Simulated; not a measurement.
# Rh2CoSi2, r2SCANh: a self-consistent calculation at fixed positions

Program: an electronic-structure code (development build), plane waves with its own PAW datasets. The cell is a known structure type with other elements put in, at an estimated volume. It was generated, and needn't be a real material.

## Input

Lengths are in Å, energies in eV and positions fractional. Keys for the starting density, mixing and convergence are left out.

```yaml
crystal:
  lattice:
    - [0.0, 3.76119, 0.0]
    - [3.76119, 0.0, 0.0]
    - [1.880595, 1.880595, -4.627862]
  atoms:
    - { symbol: Rh, position: [0.75, 0.25, 0.5] }
    - { symbol: Rh, position: [0.25, 0.75, 0.5] }
    - { symbol: Co, position: [0.0, 0.0, 0.0] }
    - { symbol: Si, position: [0.375, 0.375, 0.25] }
    - { symbol: Si, position: [0.625, 0.625, 0.75] }
kpoints:
  mp_grid: { grid: [3, 3, 2], shift: [0, 0, 0] }
magnetization:
  spin_polarized: false
scf:
  occupations: { method: fermi_dirac }
hamiltonian:
  pseudopotentials: { kind: paw }
  xc: r2scanh
basis:
  ecutwfc: 500
```

## Result

The hybrid ran on the mesh above. Its free energy and density were then corrected to a 5×5×4 mesh, by adding the change that an r2SCAN run showed between the two meshes.

- Free energy: -19237.5491 eV per cell, -3847.5098 eV per atom (its zero depends on the PAW datasets)
- Valence electrons: 59
- k-points at the start of the run: 8
- Spin: not polarised

Electrons near each atom are the smooth valence density's integral over a sphere (radii in Å: Rh 1.40, Co 1.39, Si 1.40). The spheres may overlap, only waves up to 11 Å⁻¹ are summed, and the values aren't ionic charges.

| Atom | Electrons |
|---|---|
| Rh 1 | 17.20 |
| Rh 2 | 17.20 |
| Co 3 | 16.28 |
| Si 4 | 4.61 |
| Si 5 | 4.61 |

Long-wave Fourier components of the smooth valence density, as its integral over the cell times exp(-iG·r), in electrons:

| h k l | d, Å | Re | Im |
|---|---|---|---|
| 0 0 1 | 4.628 | -12.9 | 0.00 |
| 0 1 0 | 3.485 | 11.3 | 0.00 |
| 0 1 1 | 3.485 | 11.3 | 0.00 |
| 1 0 0 | 3.485 | 11.3 | 0.00 |
| 1 0 1 | 3.485 | 11.3 | 0.00 |
| 1 1 1 | 2.660 | -6.03 | 0.00 |
| 1 -1 0 | 2.660 | -6.00 | 0.00 |
| 0 1 2 | 2.385 | 11.7 | 0.00 |
| 0 1 -1 | 2.385 | 11.7 | 0.00 |
| 1 0 2 | 2.385 | 11.7 | 0.00 |
| 1 0 -1 | 2.385 | 11.7 | 0.00 |
| 0 0 2 | 2.314 | 26.5 | 0.00 |
| 1 1 0 | 2.306 | 27.0 | 0.00 |
| 1 1 2 | 2.306 | 27.0 | 0.00 |

This state isn't known to be the ground state.
